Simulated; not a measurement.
# Zn2P2Ca, r2SCAN: a self-consistent calculation at fixed positions

Program: an electronic-structure code (development build), plane waves with its own PAW datasets. The cell is disordered. It was generated, and needn't be a real material.

## Input

Lengths are in Å, energies in eV and positions fractional. Keys for the starting density, mixing and convergence are left out.

```yaml
crystal:
  lattice:
    - [4.979596, 0.150769, -0.121751]
    - [0.355921, 3.962523, -3.336072]
    - [0.308041, 1.073275, 4.429693]
  atoms:
    - { symbol: Zn, position: [0.861565, 0.959707, 0.048148] }
    - { symbol: Zn, position: [0.904357, 0.563174, 0.324391] }
    - { symbol: P, position: [0.462265, 0.905543, 0.39124] }
    - { symbol: P, position: [0.91494, 0.208288, 0.669649] }
    - { symbol: Ca, position: [0.379944, 0.536753, 0.711128] }
kpoints:
  mp_grid: { grid: [4, 4, 5], shift: [0.0, 0.0, 0.5] }
magnetization:
  spin_polarized: false
scf:
  occupations: { method: fermi_dirac }
  lower_state_search: "off"
hamiltonian:
  pseudopotentials: { kind: paw }
  xc: r2scan
basis:
  ecutwfc: 500
```

## Result

- Free energy: -9991.6885 eV per cell, -1998.3377 eV per atom (its zero depends on the PAW datasets)
- Energy extrapolated to zero smearing: -9991.6449 eV per cell
- Valence electrons: 44
- k-points at the start of the run: 42
- Spin: not polarised

Electrons near each atom are the smooth valence density's integral over a sphere (radii in Å: Zn 1.40, P 1.39, Ca 1.40). The spheres may overlap, only waves up to 11 Å⁻¹ are summed, and the values aren't ionic charges.

| Atom | Electrons |
|---|---|
| Zn 1 | 11.13 |
| Zn 2 | 11.09 |
| P 3 | 4.34 |
| P 4 | 4.28 |
| Ca 5 | 8.47 |

Long-wave Fourier components of the smooth valence density, as its integral over the cell times exp(-iG·r), in electrons:

| h k l | d, Å | Re | Im |
|---|---|---|---|
| 1 0 0 | 4.925 | 9.12 | 9.35 |
| 0 1 0 | 4.616 | -3.18 | 6.84 |
| 0 1 -1 | 4.101 | 6.33 | 2.58 |
| 0 0 1 | 4.080 | -0.45 | -4.07 |
| 1 1 0 | 3.640 | 0.55 | 6.03 |
| 1 0 1 | 3.326 | 13.2 | -4.48 |
| 1 1 -1 | 3.180 | 8.41 | -4.11 |
| 1 -1 0 | 3.148 | 3.16 | 5.10 |
| 1 -1 1 | 3.123 | -1.08 | 11.3 |
| 1 0 -1 | 2.985 | -5.15 | 14.1 |
| 0 2 -1 | 2.559 | 3.69 | 9.70 |
| 0 1 1 | 2.543 | 14.1 | -0.54 |
| 2 0 0 | 2.462 | 3.15 | 20.3 |
| 1 1 1 | 2.410 | 3.99 | 17.5 |

This state isn't known to be the ground state.
